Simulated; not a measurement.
# Cl8Pa2, HSE06: a self-consistent calculation at fixed positions

Program: an electronic-structure code (development build), plane waves with its own PAW datasets. The cell matches entry 4031206 of the Crystallography Open Database, at 1.018 times its volume per atom.

## Input

Lengths are in Å, energies in eV and positions fractional. Keys for the starting density, mixing and convergence are left out.

```yaml
crystal:
  lattice:
    - [-4.21278, 4.21278, 3.762183]
    - [4.21278, -4.21278, 3.762183]
    - [4.21278, 4.21278, -3.762183]
  atoms:
    - { symbol: Cl, position: [0.352, 0.795, 0.557] }
    - { symbol: Cl, position: [0.795, 0.738, 0.443] }
    - { symbol: Cl, position: [0.738, 0.795, 0.943] }
    - { symbol: Cl, position: [0.795, 0.352, 0.057] }
    - { symbol: Cl, position: [0.648, 0.205, 0.443] }
    - { symbol: Cl, position: [0.205, 0.648, 0.943] }
    - { symbol: Cl, position: [0.262, 0.205, 0.057] }
    - { symbol: Cl, position: [0.205, 0.262, 0.557] }
    - { symbol: Pa, position: [0.125, 0.875, 0.25] }
    - { symbol: Pa, position: [0.875, 0.125, 0.75] }
kpoints:
  mp_grid: { grid: [2, 2, 2], shift: [0, 0, 0] }
magnetization:
  spin_polarized: false
scf:
  occupations: { method: fermi_dirac, width: 0.0712 }
hamiltonian:
  pseudopotentials: { kind: paw }
  xc: hse06
basis:
  ecutwfc: 420
```

## Result

The hybrid ran on the mesh above. Its free energy and density were then corrected to a 3×3×3 mesh, by adding the change that a PBE run showed between the two meshes.

- Free energy: -35957.1940 eV per cell, -3595.7194 eV per atom (its zero depends on the PAW datasets)
- Valence electrons: 82
- k-points at the start of the run: 4
- Spin: not polarised

Electrons near each atom are the smooth valence density's integral over a sphere (radii in Å: Cl 1.28, Pa 1.40). The spheres may overlap, only waves up to 11 Å⁻¹ are summed, and the values aren't ionic charges.

| Atom | Electrons |
|---|---|
| Cl 1 | 6.27 |
| Cl 2 | 6.27 |
| Cl 3 | 6.27 |
| Cl 4 | 6.27 |
| Cl 5 | 6.27 |
| Cl 6 | 6.27 |
| Cl 7 | 6.27 |
| Cl 8 | 6.27 |
| Pa 9 | 9.51 |
| Pa 10 | 9.51 |

Long-wave Fourier components of the smooth valence density, as its integral over the cell times exp(-iG·r), in electrons:

| h k l | d, Å | Re | Im |
|---|---|---|---|
| 0 1 0 | 5.612 | 11.6 | 0.00 |
| 0 1 -1 | 5.612 | -11.6 | 0.00 |
| 1 0 0 | 5.612 | 11.6 | 0.00 |
| 1 0 -1 | 5.612 | 11.6 | 0.00 |
| 1 -1 1 | 4.213 | -19.1 | 0.00 |
| 1 -1 -1 | 4.213 | 19.1 | 0.00 |
| 0 1 1 | 3.369 | -1.04 | 0.00 |
| 0 1 -2 | 3.369 | 1.04 | 0.00 |
| 1 0 1 | 3.369 | 1.04 | 0.00 |
| 1 0 -2 | 3.369 | 1.04 | 0.00 |
| 1 -2 0 | 3.369 | 1.04 | 0.00 |
| 1 -2 1 | 3.369 | 1.04 | 0.00 |
| 2 -1 0 | 3.369 | 1.04 | 0.00 |
| 2 -1 -1 | 3.369 | -1.04 | 0.00 |

This state isn't known to be the ground state.
